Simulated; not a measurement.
# TeK2, r2SCAN: a self-consistent calculation at fixed positions

Program: an electronic-structure code (development build), plane waves with its own PAW datasets. The cell is strained, with displaced atoms. It was generated, and needn't be a real material.

## Input

Lengths are in Å, energies in eV and positions fractional. Keys for the starting density, mixing and convergence are left out.

```yaml
crystal:
  lattice:
    - [0.059713, 4.077113, 4.254183]
    - [4.404777, 0.063278, 4.250617]
    - [4.432391, 4.101161, 0.035665]
  atoms:
    - { symbol: Te, position: [0.989428, 0.008677, 0.00596] }
    - { symbol: K, position: [0.247434, 0.253231, 0.264631] }
    - { symbol: K, position: [0.752973, 0.755247, 0.733042] }
kpoints:
  mp_grid: { grid: [4, 4, 4], shift: [0.5, 0.5, 0.5] }
magnetization:
  spin_polarized: false
scf:
  occupations: { method: gaussian, width: 0.0655 }
  lower_state_search: "off"
hamiltonian:
  pseudopotentials: { kind: paw }
  xc: r2scan
basis:
  ecutwfc: 500
```

## Result

- Free energy: -10083.3728 eV per cell, -3361.1243 eV per atom (its zero depends on the PAW datasets)
- Energy extrapolated to zero smearing: -10083.3728 eV per cell
- Valence electrons: 34
- k-points at the start of the run: 32
- Spin: not polarised

Electrons near each atom are the smooth valence density's integral over a sphere (radii in Å: Te 1.40, K 1.40). The spheres may overlap, only waves up to 11 Å⁻¹ are summed, and the values aren't ionic charges.

| Atom | Electrons |
|---|---|
| Te 1 | 14.13 |
| K 2 | 7.81 |
| K 3 | 7.81 |

Long-wave Fourier components of the smooth valence density, as the integral over the cell of the density times exp(-iG·r), in electrons:

| h k l | d, Å | Re | Im |
|---|---|---|---|
| 1 1 1 | 4.934 | 14.2 | -0.36 |
| 0 0 1 | 4.879 | 11.7 | -0.50 |
| 1 0 0 | 4.844 | 13.3 | 0.87 |
| 0 1 0 | 4.835 | 13.1 | -0.71 |
| 0 1 1 | 4.388 | -0.62 | -0.89 |
| 1 1 0 | 4.234 | -0.66 | 0.50 |
| 1 0 1 | 4.057 | -0.68 | 0.27 |
| 1 2 1 | 3.058 | 19.7 | -1.24 |
| 1 0 -1 | 3.036 | 19.5 | 0.89 |
| 1 1 2 | 3.010 | 19.3 | -0.72 |
| 1 -1 0 | 2.949 | 19.0 | 1.36 |
| 2 1 1 | 2.943 | 19.1 | 0.16 |
| 0 1 -1 | 2.916 | 18.8 | -0.49 |
| 1 2 2 | 2.641 | 6.61 | -0.90 |

This state isn't known to be the ground state.
